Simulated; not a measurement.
# Li2Gd2Se4, PBE +U: a self-consistent calculation at fixed positions

Program: an electronic-structure code (development build), plane waves with its own PAW datasets. The cell is a known structure type with other elements put in, at an estimated volume. It was generated, and needn't be a real material.

## Input

Lengths are in Å, energies in eV and positions fractional. Keys for the starting density, mixing and convergence are left out.

```yaml
crystal:
  lattice:
    - [2.01213175, 3.48511236, 0.0]
    - [-2.01213175, 3.48511236, 0.0]
    - [0.0, -4.64681044, 13.73693452]
  atoms:
    - { symbol: Li, position: [0.0, 0.0, 0.0] }
    - { symbol: Li, position: [0.0, 0.0, 0.5] }
    - { symbol: Gd, position: [0.5, 0.5, 0.25], spin: 7.0 }
    - { symbol: Gd, position: [0.5, 0.5, 0.75], spin: -7.0 }
    - { symbol: Se, position: [0.24238, 0.24238, 0.36357] }
    - { symbol: Se, position: [0.24238, 0.24238, 0.86357] }
    - { symbol: Se, position: [0.75762, 0.75762, 0.13643] }
    - { symbol: Se, position: [0.75762, 0.75762, 0.63643] }
kpoints:
  mp_grid: { grid: [5, 5, 2], shift: [0.5, 0.5, 0.5] }
magnetization:
  spin_polarized: true
scf:
  occupations: { method: fermi_dirac }
hamiltonian:
  pseudopotentials: { kind: paw }
  xc: pbe
  hubbard:
    projectors: all-electron-ortho-atomic
    sites: [{ species: Gd, l: f, u_eff: 3.64 }]
basis:
  ecutwfc: 420
```

## Result

- Free energy: -40962.8543 eV per cell, -5120.3568 eV per atom (its zero depends on the PAW datasets)
- Energy extrapolated to zero smearing: -40962.8543 eV per cell
- Valence electrons: 106
- k-points at the start of the run: 15
- Spin: collinear
- Total spin moment of the cell: about 0.0 μB

Electrons near each atom are the smooth valence density's integral over a sphere (radii in Å: Li 1.40, Gd 1.40, Se 1.40). The spheres may overlap, only waves up to 11 Å⁻¹ are summed, and the values aren't ionic charges. The spin moments are the program's own, from other spheres that don't overlap.

| Atom | Electrons | Spin moment, μB |
|---|---|---|
| Li 1 | 2.32 | 0.00 |
| Li 2 | 2.32 | 0.00 |
| Gd 3 | 15.71 | 6.96 |
| Gd 4 | 15.71 | -6.96 |
| Se 5 | 15.19 | -0.03 |
| Se 6 | 15.19 | 0.03 |
| Se 7 | 15.19 | -0.03 |
| Se 8 | 15.19 | 0.03 |

Long-wave Fourier components of the smooth valence density, as its integral over the cell times exp(-iG·r), in electrons:

| h k l | d, Å | Re | Im |
|---|---|---|---|
| 0 0 2 | 6.869 | -34.9 | 0.00 |
| 1 0 0 | 3.436 | -16.9 | 0.00 |
| 1 1 -2 | 3.436 | -16.9 | 0.00 |
| 0 1 0 | 3.436 | -16.9 | 0.00 |
| 0 0 4 | 3.434 | -18.6 | 0.00 |
| 1 0 -2 | 3.301 | -20.1 | 0.00 |
| 0 1 -2 | 3.301 | -20.1 | 0.00 |
| 1 1 0 | 3.301 | -20.1 | 0.00 |
| 1 0 2 | 2.887 | 65.4 | 0.00 |
| 0 1 2 | 2.887 | 65.4 | 0.00 |
| 1 1 -4 | 2.887 | 65.4 | 0.00 |
| 1 0 -4 | 2.661 | -5.60 | 0.00 |
| 0 1 -4 | 2.661 | -5.60 | 0.00 |
| 1 1 2 | 2.661 | -5.60 | 0.00 |

This state isn't known to be the ground state.
